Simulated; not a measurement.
# Ce4As4Rh4, PBE: a self-consistent calculation at fixed positions

Program: an electronic-structure code (development build), plane waves with its own PAW datasets. The cell is disordered. It was generated, and needn't be a real material.

## Input

Lengths are in Å, energies in eV and positions fractional. Keys for the starting density, mixing and convergence are left out.

```yaml
crystal:
  lattice:
    - [7.621659, -1.888871, 0.109725]
    - [0.03814, 5.869829, 0.036026]
    - [0.304232, 1.20416, 5.959271]
  atoms:
    - { symbol: Ce, position: [0.333551, 0.610668, 0.546322] }
    - { symbol: Ce, position: [0.709444, 0.68473, 0.802298] }
    - { symbol: Ce, position: [0.901298, 0.52817, 0.382012] }
    - { symbol: Ce, position: [0.671214, 0.114654, 0.112851] }
    - { symbol: As, position: [0.529367, 0.479762, 0.227433] }
    - { symbol: As, position: [0.99988, 0.374842, 0.82701] }
    - { symbol: As, position: [0.293872, 0.157062, 0.424086] }
    - { symbol: As, position: [0.080275, 0.792283, 0.724135] }
    - { symbol: Rh, position: [0.99885, 0.966481, 0.024188] }
    - { symbol: Rh, position: [0.574392, 0.111625, 0.596217] }
    - { symbol: Rh, position: [0.296327, 0.286749, 0.004227] }
    - { symbol: Rh, position: [0.962186, 0.044079, 0.423712] }
kpoints:
  mp_grid: { grid: [3, 3, 3], shift: [0.5, 0.5, 0.0] }
magnetization:
  spin_polarized: false
scf:
  occupations: { method: fermi_dirac }
  lower_state_search: "off"
hamiltonian:
  pseudopotentials: { kind: paw }
  xc: pbe
basis:
  ecutwfc: 420
```

## Result

- Free energy: -71342.4729 eV per cell, -5945.2061 eV per atom (its zero depends on the PAW datasets)
- Energy extrapolated to zero smearing: -71342.1188 eV per cell
- Valence electrons: 176
- k-points at the start of the run: 14
- Spin: not polarised

Electrons near each atom are the smooth valence density's integral over a sphere (radii in Å: Ce 1.40, As 1.40, Rh 1.40). The spheres may overlap, only waves up to 11 Å⁻¹ are summed, and the values aren't ionic charges.

| Atom | Electrons |
|---|---|
| Ce 1 | 9.50 |
| Ce 2 | 9.49 |
| Ce 3 | 9.46 |
| Ce 4 | 9.41 |
| As 5 | 14.44 |
| As 6 | 14.36 |
| As 7 | 14.35 |
| As 8 | 14.57 |
| Rh 9 | 16.44 |
| Rh 10 | 16.14 |
| Rh 11 | 16.22 |
| Rh 12 | 16.33 |

Long-wave Fourier components of the smooth valence density, as its integral over the cell times exp(-iG·r), in electrons:

| h k l | d, Å | Re | Im |
|---|---|---|---|
| 1 0 0 | 7.618 | 16.9 | -5.87 |
| 0 0 1 | 5.946 | -7.31 | 3.86 |
| 0 1 0 | 5.575 | 12.6 | -24.7 |
| 1 -1 0 | 5.130 | 28.7 | -13.2 |
| 1 0 1 | 4.844 | 11.8 | 17.0 |
| 0 1 1 | 4.585 | -25.6 | -5.02 |
| 1 0 -1 | 4.545 | 6.20 | -14.1 |
| 1 -1 -1 | 4.215 | 22.1 | 31.6 |
| 1 1 0 | 4.055 | 6.28 | 18.7 |
| 2 0 0 | 3.809 | 29.1 | -1.69 |
| 1 1 1 | 3.693 | -5.71 | -14.8 |
| 0 1 -1 | 3.693 | 5.88 | -2.62 |
| 1 -1 1 | 3.621 | 16.1 | -20.9 |
| 2 -1 0 | 3.574 | -1.95 | -15.9 |

This state isn't known to be the ground state.
